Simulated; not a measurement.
# Ag3NiO4, r2SCAN: a self-consistent calculation at fixed positions

Program: an electronic-structure code (development build), plane waves with its own PAW datasets. The cell is a known structure type with other elements put in, at an estimated volume. It was generated, and needn't be a real material.

## Input

Lengths are in Å, energies in eV and positions fractional. Keys for the starting density, mixing and convergence are left out.

```yaml
crystal:
  lattice:
    - [0.0, 4.90617034, 0.0]
    - [4.90617034, 0.0, 0.0]
    - [2.45308567, 2.45308567, -4.7919277]
  atoms:
    - { symbol: Ag, position: [0.5, 0.5, 0.0] }
    - { symbol: Ni, position: [0.0, 0.0, 0.0] }
    - { symbol: Ag, position: [0.25, 0.75, 0.5] }
    - { symbol: Ag, position: [0.75, 0.25, 0.5] }
    - { symbol: O, position: [0.0989, 0.7005, 0.2006] }
    - { symbol: O, position: [0.2995, 0.2995, 0.7994] }
    - { symbol: O, position: [0.7005, 0.0989, 0.2006] }
    - { symbol: O, position: [0.9011, 0.9011, 0.7994] }
kpoints:
  mp_grid: { grid: [4, 4, 4], shift: [0.0, 0.0, 0.5] }
magnetization:
  spin_polarized: true
scf:
  occupations: { method: fermi_dirac }
hamiltonian:
  pseudopotentials: { kind: paw }
  xc: r2scan
basis:
  ecutwfc: 500
```

## Result

- Free energy: -30922.3523 eV per cell, -3865.2940 eV per atom (its zero depends on the PAW datasets)
- Energy extrapolated to zero smearing: -30922.2978 eV per cell
- Valence electrons: 99
- k-points at the start of the run: 11
- Spin: collinear
- Total spin moment of the cell: about 1.2 μB

Electrons near each atom are the smooth valence density's integral over a sphere (radii in Å: Ag 1.40, Ni 1.38, O 0.95). The spheres may overlap, only waves up to 11 Å⁻¹ are summed, and the values aren't ionic charges. The spin moments are the program's own, from other spheres that don't overlap.

| Atom | Electrons | Spin moment, μB |
|---|---|---|
| Ag 1 | 17.90 | -0.04 |
| Ni 2 | 20.14 | 0.93 |
| Ag 3 | 17.93 | -0.04 |
| Ag 4 | 17.93 | -0.04 |
| O 5 | 5.68 | 0.03 |
| O 6 | 5.68 | 0.03 |
| O 7 | 5.68 | 0.03 |
| O 8 | 5.68 | 0.03 |

Long-wave Fourier components of the smooth valence density, as its integral over the cell times exp(-iG·r), in electrons:

| h k l | d, Å | Re | Im |
|---|---|---|---|
| 0 0 1 | 4.792 | 6.37 | 0.00 |
| 0 1 0 | 4.367 | 5.23 | 0.00 |
| 0 1 1 | 4.367 | 5.23 | 0.00 |
| 1 0 0 | 4.367 | 5.23 | 0.00 |
| 1 0 1 | 4.367 | 5.23 | 0.00 |
| 1 1 1 | 3.469 | 2.17 | 0.00 |
| 1 -1 0 | 3.469 | 2.17 | 0.00 |
| 1 1 2 | 2.810 | 49.5 | -14.6 |
| 1 1 0 | 2.810 | 49.5 | 14.6 |
| 1 -1 1 | 2.810 | 49.5 | 14.6 |
| 1 -1 -1 | 2.810 | 49.5 | -14.6 |
| 0 1 2 | 2.677 | -0.68 | 0.00 |
| 1 0 2 | 2.677 | -0.68 | 0.00 |
| 0 1 -1 | 2.677 | -0.68 | 0.00 |

This state isn't known to be the ground state.
